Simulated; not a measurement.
# Cd2Mg2C4O12, PBEsol: a self-consistent calculation at fixed positions

Program: an electronic-structure code (development build), plane waves with its own PAW datasets. The cell is a slab in vacuum. It was generated, and needn't be a real material.

## Input

Lengths are in Å, energies in eV and positions fractional. Keys for the starting density, mixing and convergence are left out.

```yaml
crystal:
  lattice:
    - [4.813636, 0.0, 0.0]
    - [-2.390495, 5.459618, 0.0]
    - [0.0, 0.0, 22.4580828]
  atoms:
    - { symbol: Cd, position: [0.050639, 0.987029, 0.33300394] }
    - { symbol: Cd, position: [0.453301, 0.778477, 0.52775038] }
    - { symbol: Mg, position: [0.763679, 0.40526, 0.43880061] }
    - { symbol: Mg, position: [0.157478, 0.178454, 0.61214923] }
    - { symbol: C, position: [0.423848, 0.646896, 0.38592634] }
    - { symbol: C, position: [0.788795, 0.457477, 0.5693743] }
    - { symbol: C, position: [0.127079, 0.100924, 0.47440392] }
    - { symbol: C, position: [0.496244, 0.902279, 0.65897219] }
    - { symbol: O, position: [0.082567, 0.665156, 0.47747273] }
    - { symbol: O, position: [0.518856, 0.47285, 0.66699607] }
    - { symbol: O, position: [0.924123, 0.759804, 0.39983473] }
    - { symbol: O, position: [0.3389, 0.545688, 0.58168272] }
    - { symbol: O, position: [0.660212, 0.68149, 0.47296578] }
    - { symbol: O, position: [0.09364, 0.474245, 0.66384593] }
    - { symbol: O, position: [0.363373, 0.08064, 0.38697113] }
    - { symbol: O, position: [0.795542, 0.906349, 0.5638375] }
    - { symbol: O, position: [0.588662, 0.009511, 0.46715513] }
    - { symbol: O, position: [0.961429, 0.805826, 0.65082964] }
    - { symbol: O, position: [0.823022, 0.087765, 0.38156877] }
    - { symbol: O, position: [0.221976, 0.922551, 0.56686731] }
kpoints:
  mp_grid: { grid: [4, 4, 1], shift: [0.5, 0.5, 0.0] }
magnetization:
  spin_polarized: false
scf:
  occupations: { method: fermi_dirac }
hamiltonian:
  pseudopotentials: { kind: paw }
  xc: pbesol
basis:
  ecutwfc: 420
efield:
  axis: 3
  dipole_correction: true
  amplitude: -0.104
```

## Result

- Free energy: -27839.4471 eV per cell, -1391.9724 eV per atom (its zero depends on the PAW datasets)
- Energy extrapolated to zero smearing: -27839.1917 eV per cell
- Valence electrons: 148
- k-points at the start of the run: 8
- Spin: not polarised

Electrons near each atom are the smooth valence density's integral over a sphere (radii in Å: Cd 1.40, Mg 1.40, C 1.06, O 0.95). The spheres may overlap, only waves up to 11 Å⁻¹ are summed, and the values aren't ionic charges.

| Atom | Electrons |
|---|---|
| Cd 1 | 19.71 |
| Cd 2 | 21.37 |
| Mg 3 | 9.41 |
| Mg 4 | 9.34 |
| C 5 | 2.82 |
| C 6 | 2.77 |
| C 7 | 2.77 |
| C 8 | 2.72 |
| O 9 | 5.50 |
| O 10 | 5.18 |
| O 11 | 5.46 |
| O 12 | 5.60 |
| O 13 | 5.56 |
| O 14 | 5.19 |
| O 15 | 5.48 |
| O 16 | 5.65 |
| O 17 | 5.50 |
| O 18 | 5.20 |
| O 19 | 5.50 |
| O 20 | 5.54 |

Long-wave Fourier components of the smooth valence density, as its integral over the cell times exp(-iG·r), in electrons:

| h k l | d, Å | Re | Im |
|---|---|---|---|
| 0 0 1 | 22.458 | -116 | -0.89 |
| 0 0 2 | 11.229 | 45.1 | -0.18 |
| 0 0 3 | 7.486 | 11.3 | 2.99 |
| 0 0 4 | 5.614 | -22.5 | -5.44 |
| 0 1 0 | 5.460 | 22.5 | 27.2 |
| 0 1 1 | 5.305 | -17.9 | -46.2 |
| 0 1 -1 | 5.305 | -11.9 | -4.34 |
| 0 1 2 | 4.910 | 4.16 | 40.4 |
| 0 1 -2 | 4.910 | -6.73 | 1.88 |
| 0 0 5 | 4.492 | 1.77 | 5.81 |
| 0 1 3 | 4.411 | 4.86 | -14.1 |
| 0 1 -3 | 4.411 | 19.7 | -22.1 |
| 1 0 0 | 4.410 | 7.12 | -6.92 |
| 1 -1 0 | 4.400 | 15.1 | 1.59 |

This state isn't known to be the ground state.
